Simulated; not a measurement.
# Hf2Au, a composed functional: a self-consistent calculation at fixed positions

Program: an electronic-structure code (development build), plane waves with its own PAW datasets. The cell matches entry 1510176 of the Crystallography Open Database, at 1.002 times its volume per atom.

## Input

Lengths are in Å, energies in eV and positions fractional. Keys for the starting density, mixing and convergence are left out.

```yaml
crystal:
  lattice:
    - [0.0, 3.232701, 0.0]
    - [3.232701, 0.0, 0.0]
    - [1.61635, 1.61635, -5.806085]
  atoms:
    - { symbol: Hf, position: [0.34, 0.34, 0.32] }
    - { symbol: Hf, position: [0.66, 0.66, 0.68] }
    - { symbol: Au, position: [0.0, 0.0, 0.0] }
kpoints:
  mp_grid: { grid: [6, 6, 3], shift: [0.0, 0.0, 0.0] }
magnetization:
  spin_polarized: false
scf:
  occupations: { method: fermi_dirac, width: 0.073 }
  lower_state_search: "off"
hamiltonian:
  pseudopotentials: { kind: paw }
  xc:
    exchange: { pbe: { weight: 1.0, kappa: 0.475, mu: 0.1002 } }
    correlation: pbe
basis:
  ecutwfc: 420
```

## Result

- Free energy: -44039.5894 eV per cell, -14679.8631 eV per atom (its zero depends on the PAW datasets)
- Energy extrapolated to zero smearing: -44039.5796 eV per cell
- Valence electrons: 71
- k-points at the start of the run: 34
- Spin: not polarised

Electrons near each atom are the smooth valence density's integral over a sphere (radii in Å: Hf 1.40, Au 1.40). The spheres may overlap, only waves up to 11 Å⁻¹ are summed, and the values aren't ionic charges.

| Atom | Electrons |
|---|---|
| Hf 1 | 23.97 |
| Hf 2 | 23.97 |
| Au 3 | 17.98 |

Long-wave Fourier components of the smooth valence density, as its integral over the cell times exp(-iG·r), in electrons:

| h k l | d, Å | Re | Im |
|---|---|---|---|
| 0 0 1 | 5.806 | -3.10 | 0.00 |
| 0 1 0 | 3.114 | -6.94 | 0.00 |
| 0 1 1 | 3.114 | -6.94 | 0.00 |
| 1 0 0 | 3.114 | -6.94 | 0.00 |
| 1 0 1 | 3.114 | -6.94 | 0.00 |
| 0 0 2 | 2.903 | -10.2 | 0.00 |
| 0 1 2 | 2.481 | 39.3 | 0.00 |
| 0 1 -1 | 2.481 | 39.3 | 0.00 |
| 1 0 2 | 2.481 | 39.3 | 0.00 |
| 1 0 -1 | 2.481 | 39.3 | 0.00 |
| 1 1 1 | 2.286 | 36.5 | 0.00 |
| 1 -1 0 | 2.286 | 36.5 | 0.00 |
| 1 1 2 | 2.127 | -3.28 | 0.00 |
| 1 -1 1 | 2.127 | -3.28 | 0.00 |

This state isn't known to be the ground state.
